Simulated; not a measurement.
# Ca2Ti2O6, r2SCAN: a self-consistent calculation at fixed positions

Program: an electronic-structure code (development build), plane waves with its own PAW datasets. The cell matches entry 1567490 of the Crystallography Open Database, at 1.002 times its volume per atom.

## Input

Lengths are in Å, energies in eV and positions fractional. Keys for the starting density, mixing and convergence are left out.

```yaml
crystal:
  lattice:
    - [3.8986117, 3.8986117, 0.0]
    - [3.8986117, -3.8986117, 0.0]
    - [0.0, 0.0, 3.8986117]
  atoms:
    - { symbol: Ca, position: [0.0, 0.0, 0.0] }
    - { symbol: Ca, position: [0.5, 0.5, 0.0] }
    - { symbol: Ti, position: [0.0, 0.5, 0.5] }
    - { symbol: Ti, position: [0.5, 0.0, 0.5] }
    - { symbol: O, position: [0.25, 0.75, 0.5] }
    - { symbol: O, position: [0.75, 0.25, 0.5] }
    - { symbol: O, position: [0.25, 0.25, 0.5] }
    - { symbol: O, position: [0.75, 0.75, 0.5] }
    - { symbol: O, position: [0.0, 0.5, 0.0] }
    - { symbol: O, position: [0.5, 0.0, 0.0] }
kpoints:
  mp_grid: { grid: [3, 3, 5], shift: [0.5, 0.5, 0.5] }
magnetization:
  spin_polarized: true
scf:
  occupations: { method: cold, width: 0.0151 }
hamiltonian:
  pseudopotentials: { kind: paw }
  xc: r2scan
basis:
  ecutwfc: 500
```

## Result

- Free energy: -12081.7485 eV per cell, -1208.1749 eV per atom (its zero depends on the PAW datasets)
- Energy extrapolated to zero smearing: -12081.7485 eV per cell
- Valence electrons: 80
- k-points at the start of the run: 9
- Spin: collinear, with every site's spin moment under 0.01 μB

Electrons near each atom are the smooth valence density's integral over a sphere (radii in Å: Ca 1.40, Ti 1.40, O 0.95). The spheres may overlap, only waves up to 11 Å⁻¹ are summed, and the values aren't ionic charges.

| Atom | Electrons |
|---|---|
| Ca 1 | 8.30 |
| Ca 2 | 8.30 |
| Ti 3 | 12.03 |
| Ti 4 | 12.03 |
| O 5 | 5.76 |
| O 6 | 5.76 |
| O 7 | 5.76 |
| O 8 | 5.76 |
| O 9 | 5.76 |
| O 10 | 5.76 |

Long-wave Fourier components of the smooth valence density, as its integral over the cell times exp(-iG·r), in electrons:

| h k l | d, Å | Re | Im |
|---|---|---|---|
| 1 1 0 | 3.899 | -13.9 | 0.00 |
| 0 0 1 | 3.899 | -13.9 | 0.00 |
| 1 -1 0 | 3.899 | -13.9 | 0.00 |
| 0 2 0 | 2.757 | 15.0 | 0.00 |
| 1 1 1 | 2.757 | 15.0 | 0.00 |
| 1 1 -1 | 2.757 | 15.0 | 0.00 |
| 1 -1 1 | 2.757 | 15.0 | 0.00 |
| 1 -1 -1 | 2.757 | 15.0 | 0.00 |
| 2 0 0 | 2.757 | 15.0 | 0.00 |
| 0 2 1 | 2.251 | 18.7 | 0.00 |
| 0 2 -1 | 2.251 | 18.7 | 0.00 |
| 2 0 1 | 2.251 | 18.7 | 0.00 |
| 2 0 -1 | 2.251 | 18.7 | 0.00 |
| 2 2 0 | 1.949 | 33.7 | 0.00 |

This state isn't known to be the ground state.
